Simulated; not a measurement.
# OH2, PBE: a self-consistent calculation at fixed positions

Program: an electronic-structure code (development build), plane waves with its own PAW datasets. The system is an isolated atom, molecule or cluster in a periodic box.

## Input

Lengths are in Å, energies in eV and positions fractional. Keys for the starting density, mixing and convergence are left out.

```yaml
crystal:
  lattice:
    - [11.104182, 0.0, 0.0]
    - [0.0, 11.911369, 0.0]
    - [0.0, 0.0, 11.733154]
  atoms:
    - { symbol: O, position: [0.5166413, 0.478002343, 0.463449222] }
    - { symbol: H, position: [0.504180383, 0.450603355, 0.542552413] }
    - { symbol: H, position: [0.4833587, 0.549396645, 0.457447587] }
kpoints:
  mp_grid: { grid: [1, 1, 1], shift: [0.0, 0.0, 0.0] }
magnetization:
  spin_polarized: false
scf:
  occupations: { method: fixed }
  lower_state_search: "off"
hamiltonian:
  pseudopotentials: { kind: paw }
  xc: pbe
basis:
  ecutwfc: 420
```

## Result

- Free energy: -599.1562 eV per cell, -199.7187 eV per atom (its zero depends on the PAW datasets)
- Valence electrons: 8
- k-points at the start of the run: 1
- Spin: not polarised

Electrons near each atom are the smooth valence density's integral over a sphere (radii in Å: O 0.95, H 0.66). The spheres may overlap, only waves up to 11 Å⁻¹ are summed, and the values aren't ionic charges.

| Atom | Electrons |
|---|---|
| O 1 | 5.97 |
| H 2 | 0.98 |
| H 3 | 1.15 |

Long-wave Fourier components of the smooth valence density, as its integral over the cell times exp(-iG·r), in electrons:

| h k l | d, Å | Re | Im |
|---|---|---|---|
| 0 1 0 | 11.911 | -7.68 | -0.89 |
| 0 0 1 | 11.733 | -7.58 | -1.47 |
| 1 0 0 | 11.104 | -7.71 | 0.62 |
| 0 1 1 | 8.359 | 7.16 | 2.26 |
| 0 1 -1 | 8.359 | 7.41 | -0.57 |
| 1 1 0 | 8.122 | 7.51 | 0.26 |
| 1 -1 0 | 8.122 | 7.31 | -1.47 |
| 1 0 1 | 8.065 | 7.44 | 0.83 |
| 1 0 -1 | 8.065 | 7.19 | -2.01 |
| 1 1 1 | 6.678 | -7.13 | -1.63 |
| 1 1 -1 | 6.678 | -7.12 | 1.15 |
| 1 -1 1 | 6.678 | -7.17 | 0.04 |
| 1 -1 -1 | 6.678 | -6.70 | 2.74 |
| 0 2 0 | 5.956 | 6.81 | 1.64 |

This state isn't known to be the ground state.
